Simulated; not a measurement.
# B3NaBa4N6, a composed functional: a self-consistent calculation at fixed positions

Program: an electronic-structure code (development build), plane waves with its own PAW datasets. The cell is a slab in vacuum. It was generated, and needn't be a real material.

## Input

Lengths are in Å, energies in eV and positions fractional. Keys for the starting density, mixing and convergence are left out.

```yaml
crystal:
  lattice:
    - [6.952749, 0.0, 0.0]
    - [-2.42393, -6.612896, 0.0]
    - [0.0, 0.0, 14.609992]
  atoms:
    - { symbol: B, position: [0.081121, 0.085343, 0.329254] }
    - { symbol: B, position: [0.335678, 0.830998, 0.132908] }
    - { symbol: B, position: [0.832652, 0.33771, 0.126966] }
    - { symbol: Na, position: [0.573915, 0.58966, 0.328805] }
    - { symbol: Ba, position: [0.323902, 0.330502, 0.133325] }
    - { symbol: Ba, position: [0.823098, 0.829588, 0.125029] }
    - { symbol: Ba, position: [0.089568, 0.59807, 0.327868] }
    - { symbol: Ba, position: [0.580745, 0.075363, 0.326311] }
    - { symbol: "N", position: [0.903436, 0.909931, 0.325817] }
    - { symbol: "N", position: [0.250671, 0.921694, 0.062702] }
    - { symbol: "N", position: [0.242745, 0.250105, 0.327178] }
    - { symbol: "N", position: [0.419042, 0.747071, 0.198] }
    - { symbol: "N", position: [0.908164, 0.244524, 0.064945] }
    - { symbol: "N", position: [0.746914, 0.415389, 0.195526] }
kpoints:
  mp_grid: { grid: [3, 3, 1], shift: [0.5, 0.5, 0.0] }
magnetization:
  spin_polarized: false
scf:
  occupations: { method: fermi_dirac }
  lower_state_search: "off"
hamiltonian:
  pseudopotentials: { kind: paw }
  xc: { exchange: pbe, correlation: lyp }
basis:
  ecutwfc: 420
```

## Result

- Free energy: -28049.6462 eV per cell, -2003.5462 eV per atom (its zero depends on the PAW datasets)
- Energy extrapolated to zero smearing: -28049.5823 eV per cell
- Valence electrons: 88
- k-points at the start of the run: 5
- Spin: not polarised

Electrons near each atom are the smooth valence density's integral over a sphere (radii in Å: B 1.15, Na 1.40, Ba 1.40, N 1.02). The spheres may overlap, only waves up to 11 Å⁻¹ are summed, and the values aren't ionic charges.

| Atom | Electrons |
|---|---|
| B 1 | 4.25 |
| B 2 | 4.04 |
| B 3 | 4.33 |
| Na 4 | 8.25 |
| Ba 5 | 7.33 |
| Ba 6 | 7.33 |
| Ba 7 | 7.34 |
| Ba 8 | 7.34 |
| N 9 | 4.93 |
| N 10 | 4.79 |
| N 11 | 5.05 |
| N 12 | 5.04 |
| N 13 | 4.95 |
| N 14 | 4.98 |

Long-wave Fourier components of the smooth valence density, as its integral over the cell times exp(-iG·r), in electrons:

| h k l | d, Å | Re | Im |
|---|---|---|---|
| 0 0 1 | 14.610 | 10.7 | -66.9 |
| 0 0 2 | 7.305 | -22.7 | -3.76 |
| 0 1 0 | 6.613 | 0.15 | 1.55 |
| 1 0 0 | 6.528 | -1.29 | 0.24 |
| 0 1 1 | 6.024 | 5.60 | 0.31 |
| 0 1 -1 | 6.024 | 0.30 | -4.91 |
| 1 0 1 | 5.960 | 4.41 | 2.83 |
| 1 0 -1 | 5.960 | 1.70 | -4.60 |
| 1 -1 0 | 5.737 | 5.95 | 1.65 |
| 1 -1 1 | 5.340 | -1.56 | -6.26 |
| 1 -1 -1 | 5.340 | -4.47 | 5.59 |
| 0 1 2 | 4.902 | 4.81 | -4.80 |
| 0 1 -2 | 4.902 | 8.46 | -3.37 |
| 0 0 3 | 4.870 | 14.3 | -10.6 |

This state isn't known to be the ground state.
